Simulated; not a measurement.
# Mn2As2, PBE +U: a self-consistent calculation at fixed positions

Program: an electronic-structure code (development build), plane waves with its own PAW datasets. The cell is a known structure type with other elements put in, at an estimated volume. It was generated, and needn't be a real material.

## Input

Lengths are in Å, energies in eV and positions fractional. Keys for the starting density, mixing and convergence are left out.

```yaml
crystal:
  lattice:
    - [5.0958651, 2.54793255, 2.54793255]
    - [2.54793255, 5.0958651, 2.54793255]
    - [2.54793255, 2.54793255, 5.0958651]
  atoms:
    - { symbol: Mn, position: [0.0, 0.0, 0.0], spin: 4.0 }
    - { symbol: Mn, position: [0.5, 0.5, 0.5], spin: 4.0 }
    - { symbol: As, position: [0.25, 0.25, 0.25] }
    - { symbol: As, position: [0.75, 0.75, 0.75] }
kpoints:
  mp_grid: { grid: [6, 6, 6], shift: [0.5, 0.5, 0.5] }
magnetization:
  spin_polarized: true
scf:
  occupations: { method: fermi_dirac, width: 0.0373 }
hamiltonian:
  pseudopotentials: { kind: paw }
  xc: pbe
  hubbard:
    projectors: all-electron-ortho-atomic
    sites: [{ species: Mn, l: d, u_eff: 4.41 }]
basis:
  ecutwfc: 420
```

## Result

- Free energy: -17506.6871 eV per cell, -4376.6718 eV per atom (its zero depends on the PAW datasets)
- Energy extrapolated to zero smearing: -17506.6836 eV per cell
- Valence electrons: 60
- k-points at the start of the run: 28
- Spin: collinear
- Total spin moment of the cell: about 8.1 μB

Electrons near each atom are the smooth valence density's integral over a sphere (radii in Å: Mn 1.40, As 1.40). The spheres may overlap, only waves up to 11 Å⁻¹ are summed, and the values aren't ionic charges. The spin moments are the program's own, from other spheres that don't overlap.

| Atom | Electrons | Spin moment, μB |
|---|---|---|
| Mn 1 | 14.30 | 4.09 |
| Mn 2 | 14.30 | 4.09 |
| As 3 | 14.34 | -0.23 |
| As 4 | 14.34 | -0.23 |

Long-wave Fourier components of the smooth valence density, as its integral over the cell times exp(-iG·r), in electrons:

| h k l | d, Å | Re | Im |
|---|---|---|---|
| 2 2 2 | 2.942 | 0.48 | 0.00 |
| 0 1 1 | 2.942 | 0.47 | 0.00 |
| 1 0 1 | 2.942 | 0.47 | 0.00 |
| 1 1 0 | 2.942 | 0.47 | 0.00 |
| 1 1 2 | 2.548 | 36.4 | 0.00 |
| 1 2 1 | 2.548 | 36.4 | 0.00 |
| 2 1 1 | 2.548 | 36.4 | 0.00 |
| 1 -1 0 | 1.802 | 26.2 | 0.00 |
| 2 3 3 | 1.802 | 26.2 | 0.00 |
| 3 2 3 | 1.802 | 26.2 | 0.00 |
| 0 1 -1 | 1.802 | 26.2 | 0.00 |
| 1 0 -1 | 1.802 | 26.2 | 0.00 |
| 3 3 2 | 1.802 | 26.2 | 0.00 |
| 0 0 2 | 1.536 | 0.49 | 0.00 |

This state isn't known to be the ground state.
